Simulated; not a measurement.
# SeK2, r2SCANh: a self-consistent calculation at fixed positions

Program: an electronic-structure code (development build), plane waves with its own PAW datasets. The cell matches entry 1011376 of the Crystallography Open Database, at 0.999 times its volume per atom.

## Input

Lengths are in Å, energies in eV and positions fractional. Keys for the starting density, mixing and convergence are left out.

```yaml
crystal:
  lattice:
    - [0.0, 3.836169, 3.836169]
    - [3.836169, 0.0, 3.836169]
    - [3.836169, 3.836169, 0.0]
  atoms:
    - { symbol: Se, position: [0.0, 0.0, 0.0] }
    - { symbol: K, position: [0.25, 0.25, 0.25] }
    - { symbol: K, position: [0.75, 0.75, 0.75] }
kpoints:
  mp_grid: { grid: [2, 2, 2], shift: [0, 0, 0] }
magnetization:
  spin_polarized: false
scf:
  occupations: { method: fermi_dirac, width: 0.0336 }
hamiltonian:
  pseudopotentials: { kind: paw }
  xc: r2scanh
basis:
  ecutwfc: 500
```

## Result

The hybrid ran on the mesh above. Its free energy and density were then corrected to a 4×4×4 mesh, by adding the change that an r2SCAN run showed between the two meshes.

- Free energy: -8566.6539 eV per cell, -2855.5513 eV per atom (its zero depends on the PAW datasets)
- Valence electrons: 34
- k-points at the start of the run: 3
- Spin: not polarised

Electrons near each atom are the smooth valence density's integral over a sphere (radii in Å: Se 1.40, K 1.40). The spheres may overlap, only waves up to 11 Å⁻¹ are summed, and the values aren't ionic charges.

| Atom | Electrons |
|---|---|
| Se 1 | 15.07 |
| K 2 | 7.81 |
| K 3 | 7.81 |

Long-wave Fourier components of the smooth valence density, as its integral over the cell times exp(-iG·r), in electrons:

| h k l | d, Å | Re | Im |
|---|---|---|---|
| 0 0 1 | 4.430 | 13.5 | 0.00 |
| 0 1 0 | 4.430 | 13.5 | 0.00 |
| 1 0 0 | 4.430 | 13.5 | 0.00 |
| 1 1 1 | 4.430 | 13.5 | 0.00 |
| 0 1 1 | 3.836 | 0.51 | 0.00 |
| 1 0 1 | 3.836 | 0.51 | 0.00 |
| 1 1 0 | 3.836 | 0.51 | 0.00 |
| 0 1 -1 | 2.713 | 19.2 | 0.00 |
| 1 0 -1 | 2.713 | 19.2 | 0.00 |
| 1 1 2 | 2.713 | 19.2 | 0.00 |
| 1 2 1 | 2.713 | 19.2 | 0.00 |
| 1 -1 0 | 2.713 | 19.2 | 0.00 |
| 2 1 1 | 2.713 | 19.2 | 0.00 |
| 0 1 2 | 2.313 | 8.79 | 0.00 |

This state isn't known to be the ground state.
